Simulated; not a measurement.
# Ag6Sn2, PBE: a self-consistent calculation at fixed positions

Program: an electronic-structure code (development build), plane waves with its own PAW datasets. The cell is a slab in vacuum. It was generated, and needn't be a real material.

## Input

Lengths are in Å, energies in eV and positions fractional. Keys for the starting density, mixing and convergence are left out.

```yaml
crystal:
  lattice:
    - [5.333422, 0.0, 0.0]
    - [-0.21461, 5.429656, 0.0]
    - [0.0, 0.0, 12.725895]
  atoms:
    - { symbol: Ag, position: [0.236252, 0.988607, 0.169622] }
    - { symbol: Ag, position: [0.516819, 0.787048, 0.339093] }
    - { symbol: Ag, position: [0.770201, 0.988367, 0.146309] }
    - { symbol: Ag, position: [0.555944, 0.27571, 0.352839] }
    - { symbol: Ag, position: [0.042711, 0.552747, 0.265921] }
    - { symbol: Ag, position: [0.003097, 0.503851, 0.05185] }
    - { symbol: Sn, position: [0.054586, 0.034115, 0.357968] }
    - { symbol: Sn, position: [0.498349, 0.530691, 0.139284] }
kpoints:
  mp_grid: { grid: [4, 4, 1], shift: [0.5, 0.5, 0.0] }
magnetization:
  spin_polarized: false
scf:
  occupations: { method: fermi_dirac }
  lower_state_search: "off"
hamiltonian:
  pseudopotentials: { kind: paw }
  xc: pbe
basis:
  ecutwfc: 420
```

## Result

- Free energy: -57588.7665 eV per cell, -7198.5958 eV per atom (its zero depends on the PAW datasets)
- Energy extrapolated to zero smearing: -57588.7134 eV per cell
- Valence electrons: 142
- k-points at the start of the run: 8
- Spin: not polarised

Electrons near each atom are the smooth valence density's integral over a sphere (radii in Å: Ag 1.40, Sn 1.40). The spheres may overlap, only waves up to 11 Å⁻¹ are summed, and the values aren't ionic charges.

| Atom | Electrons |
|---|---|
| Ag 1 | 18.18 |
| Ag 2 | 18.08 |
| Ag 3 | 18.06 |
| Ag 4 | 18.01 |
| Ag 5 | 18.03 |
| Ag 6 | 17.94 |
| Sn 7 | 12.22 |
| Sn 8 | 12.18 |

Long-wave Fourier components of the smooth valence density, as its integral over the cell times exp(-iG·r), in electrons:

| h k l | d, Å | Re | Im |
|---|---|---|---|
| 0 0 1 | 12.726 | 15.0 | -107 |
| 0 0 2 | 6.363 | -33.8 | -6.25 |
| 0 1 0 | 5.430 | 1.99 | 7.70 |
| 1 0 0 | 5.329 | 3.32 | -1.29 |
| 0 1 1 | 4.994 | -2.72 | -2.47 |
| 0 1 -1 | 4.994 | -18.1 | 12.9 |
| 1 0 1 | 4.916 | 16.7 | 2.62 |
| 1 0 -1 | 4.916 | 22.3 | -2.46 |
| 0 0 3 | 4.242 | 13.3 | -19.8 |
| 0 1 2 | 4.130 | -4.78 | -8.16 |
| 0 1 -2 | 4.130 | -17.5 | -7.03 |
| 1 0 2 | 4.086 | 5.86 | -10.7 |
| 1 0 -2 | 4.086 | 7.56 | 23.3 |
| 1 -1 0 | 3.881 | -11.6 | -0.42 |

This state isn't known to be the ground state.
